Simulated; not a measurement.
# Te12Rb4Hf4Ag4, PBE: a self-consistent calculation at fixed positions

Program: an electronic-structure code (development build), plane waves with its own PAW datasets. The cell is strained, with displaced atoms. It was generated, and needn't be a real material.

## Input

Lengths are in Å, energies in eV and positions fractional. Keys for the starting density, mixing and convergence are left out.

```yaml
crystal:
  lattice:
    - [9.212392, 4.316762, 0.00366]
    - [-0.000698, 8.635014, 0.003906]
    - [-4.073924, 0.005014, 10.355969]
  atoms:
    - { symbol: Te, position: [0.119262, 0.391558, 0.879776] }
    - { symbol: Te, position: [0.099016, 0.834906, 0.848755] }
    - { symbol: Te, position: [0.930747, 0.133228, 0.138327] }
    - { symbol: Te, position: [0.867626, 0.66675, 0.111671] }
    - { symbol: Rb, position: [0.748686, 0.250193, 0.72063] }
    - { symbol: Rb, position: [0.754777, 0.760414, 0.716356] }
    - { symbol: Rb, position: [0.323278, 0.262966, 0.293279] }
    - { symbol: Rb, position: [0.26572, 0.749627, 0.294745] }
    - { symbol: Te, position: [0.470192, 0.356564, 0.146916] }
    - { symbol: Te, position: [0.42153, 0.9264, 0.110569] }
    - { symbol: Te, position: [0.527768, 0.086546, 0.838604] }
    - { symbol: Te, position: [0.569338, 0.626286, 0.877821] }
    - { symbol: Hf, position: [0.664342, 0.038838, 0.159279] }
    - { symbol: Hf, position: [0.707368, 0.490586, 0.192509] }
    - { symbol: Hf, position: [0.323418, 0.498133, 0.854145] }
    - { symbol: Hf, position: [0.304458, 0.979975, 0.841789] }
    - { symbol: Te, position: [0.751444, 0.975624, 0.446243] }
    - { symbol: Te, position: [0.756384, 0.539531, 0.44116] }
    - { symbol: Te, position: [0.235009, 0.512959, 0.587607] }
    - { symbol: Te, position: [0.275074, 0.972946, 0.581517] }
    - { symbol: Ag, position: [0.076416, 0.384263, 0.604281] }
    - { symbol: Ag, position: [0.079407, 0.890225, 0.589112] }
    - { symbol: Ag, position: [0.922096, 0.171422, 0.391613] }
    - { symbol: Ag, position: [0.926176, 0.659164, 0.393678] }
kpoints:
  mp_grid: { grid: [2, 3, 2], shift: [0.5, 0.5, 0.0] }
magnetization:
  spin_polarized: false
scf:
  occupations: { method: fermi_dirac }
  lower_state_search: "off"
hamiltonian:
  pseudopotentials: { kind: paw }
  xc: pbe
basis:
  ecutwfc: 420
```

## Result

- Free energy: -190088.9430 eV per cell, -7920.3726 eV per atom (its zero depends on the PAW datasets)
- Energy extrapolated to zero smearing: -190088.9135 eV per cell
- Valence electrons: 408
- k-points at the start of the run: 6
- Spin: not polarised

Electrons near each atom are the smooth valence density's integral over a sphere (radii in Å: Te 1.40, Rb 1.40, Hf 1.40, Ag 1.40). The spheres may overlap, only waves up to 11 Å⁻¹ are summed, and the values aren't ionic charges.

| Atom | Electrons |
|---|---|
| Te 1 | 14.19 |
| Te 2 | 14.23 |
| Te 3 | 14.06 |
| Te 4 | 14.08 |
| Rb 5 | 7.44 |
| Rb 6 | 7.48 |
| Rb 7 | 7.51 |
| Rb 8 | 7.45 |
| Te 9 | 14.37 |
| Te 10 | 14.21 |
| Te 11 | 14.18 |
| Te 12 | 14.14 |
| Hf 13 | 23.75 |
| Hf 14 | 23.71 |
| Hf 15 | 23.81 |
| Hf 16 | 23.83 |
| Te 17 | 14.16 |
| Te 18 | 14.27 |
| Te 19 | 14.35 |
| Te 20 | 14.26 |
| Ag 21 | 18.21 |
| Ag 22 | 18.23 |
| Ag 23 | 17.98 |
| Ag 24 | 18.16 |

Long-wave Fourier components of the smooth valence density, as its integral over the cell times exp(-iG·r), in electrons:

| h k l | d, Å | Re | Im |
|---|---|---|---|
| 0 0 1 | 10.357 | 11.2 | 2.59 |
| 1 0 0 | 8.574 | 12.0 | -2.15 |
| 1 0 -1 | 8.252 | -178 | -9.29 |
| 1 1 0 | 7.713 | -9.27 | 2.31 |
| 0 1 0 | 7.712 | 3.29 | 6.90 |
| 0 1 1 | 6.742 | -14.7 | -3.64 |
| 1 1 -1 | 6.737 | -0.79 | 4.43 |
| 1 1 1 | 5.751 | -3.40 | -1.90 |
| 0 1 -1 | 5.747 | 18.8 | -7.65 |
| 1 0 1 | 5.664 | 28.3 | -6.08 |
| 1 0 -2 | 5.391 | 10.0 | -3.29 |
| 0 0 2 | 5.178 | -22.7 | 3.27 |
| 1 -1 -1 | 4.941 | 10.5 | 2.88 |
| 2 1 -1 | 4.939 | 16.7 | 7.60 |

This state isn't known to be the ground state.
